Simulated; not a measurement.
# AuNaSr4O8, PBE: a self-consistent calculation at fixed positions

Program: an electronic-structure code (development build), plane waves with its own PAW datasets. The cell is a known structure type with other elements put in, at an estimated volume. It was generated, and needn't be a real material.

## Input

Lengths are in Å, energies in eV and positions fractional. Keys for the starting density, mixing and convergence are left out.

```yaml
crystal:
  lattice:
    - [0.0, 5.733226, 0.0]
    - [5.733226, 0.0, 0.0]
    - [2.866613, 2.866613, -7.429235]
  atoms:
    - { symbol: Au, position: [0.0, 0.0, 0.0] }
    - { symbol: Na, position: [0.5, 0.5, 0.0] }
    - { symbol: Sr, position: [0.6178, 0.1178, 0.7644] }
    - { symbol: Sr, position: [0.1178, 0.6178, 0.7644] }
    - { symbol: Sr, position: [0.3822, 0.8822, 0.2356] }
    - { symbol: Sr, position: [0.8822, 0.3822, 0.2356] }
    - { symbol: O, position: [0.35, 0.35, 0.3] }
    - { symbol: O, position: [0.65, 0.65, 0.7] }
    - { symbol: O, position: [0.257, 0.257, 0.486] }
    - { symbol: O, position: [0.743, 0.743, 0.514] }
    - { symbol: O, position: [0.235, 0.235, 0.0] }
    - { symbol: O, position: [0.235, 0.765, 0.0] }
    - { symbol: O, position: [0.765, 0.765, 0.0] }
    - { symbol: O, position: [0.765, 0.235, 0.0] }
kpoints:
  mp_grid: { grid: [4, 4, 3], shift: [0.0, 0.0, 0.0] }
magnetization:
  spin_polarized: false
scf:
  occupations: { method: fermi_dirac }
  lower_state_search: "off"
hamiltonian:
  pseudopotentials: { kind: paw }
  xc: pbe
basis:
  ecutwfc: 420
```

## Result

- Free energy: -33353.3349 eV per cell, -2382.3811 eV per atom (its zero depends on the PAW datasets)
- Energy extrapolated to zero smearing: -33353.3332 eV per cell
- Valence electrons: 116
- k-points at the start of the run: 17
- Spin: not polarised

Electrons near each atom are the smooth valence density's integral over a sphere (radii in Å: Au 1.40, Na 1.40, Sr 1.40, O 0.95). The spheres may overlap, only waves up to 11 Å⁻¹ are summed, and the values aren't ionic charges.

| Atom | Electrons |
|---|---|
| Au 1 | 18.87 |
| Na 2 | 8.88 |
| Sr 3 | 7.99 |
| Sr 4 | 7.99 |
| Sr 5 | 7.99 |
| Sr 6 | 7.99 |
| O 7 | 5.78 |
| O 8 | 5.78 |
| O 9 | 5.69 |
| O 10 | 5.69 |
| O 11 | 5.72 |
| O 12 | 5.72 |
| O 13 | 5.72 |
| O 14 | 5.72 |

Long-wave Fourier components of the smooth valence density, as its integral over the cell times exp(-iG·r), in electrons:

| h k l | d, Å | Re | Im |
|---|---|---|---|
| 0 0 1 | 7.429 | 37.2 | 0.00 |
| 0 1 0 | 5.349 | 2.99 | 0.00 |
| 0 1 1 | 5.349 | 2.99 | 0.00 |
| 1 0 0 | 5.349 | 2.99 | 0.00 |
| 1 0 1 | 5.349 | 2.99 | 0.00 |
| 1 1 1 | 4.054 | 17.8 | 0.00 |
| 1 -1 0 | 4.054 | 17.8 | 0.00 |
| 0 1 -1 | 3.748 | 18.9 | 0.00 |
| 1 0 -1 | 3.748 | 18.9 | 0.00 |
| 0 1 2 | 3.748 | 18.9 | 0.00 |
| 1 0 2 | 3.748 | 18.9 | 0.00 |
| 0 0 2 | 3.715 | 20.2 | 0.00 |
| 1 1 0 | 3.559 | 5.57 | 0.00 |
| 1 1 2 | 3.559 | 5.57 | 0.00 |

This state isn't known to be the ground state.
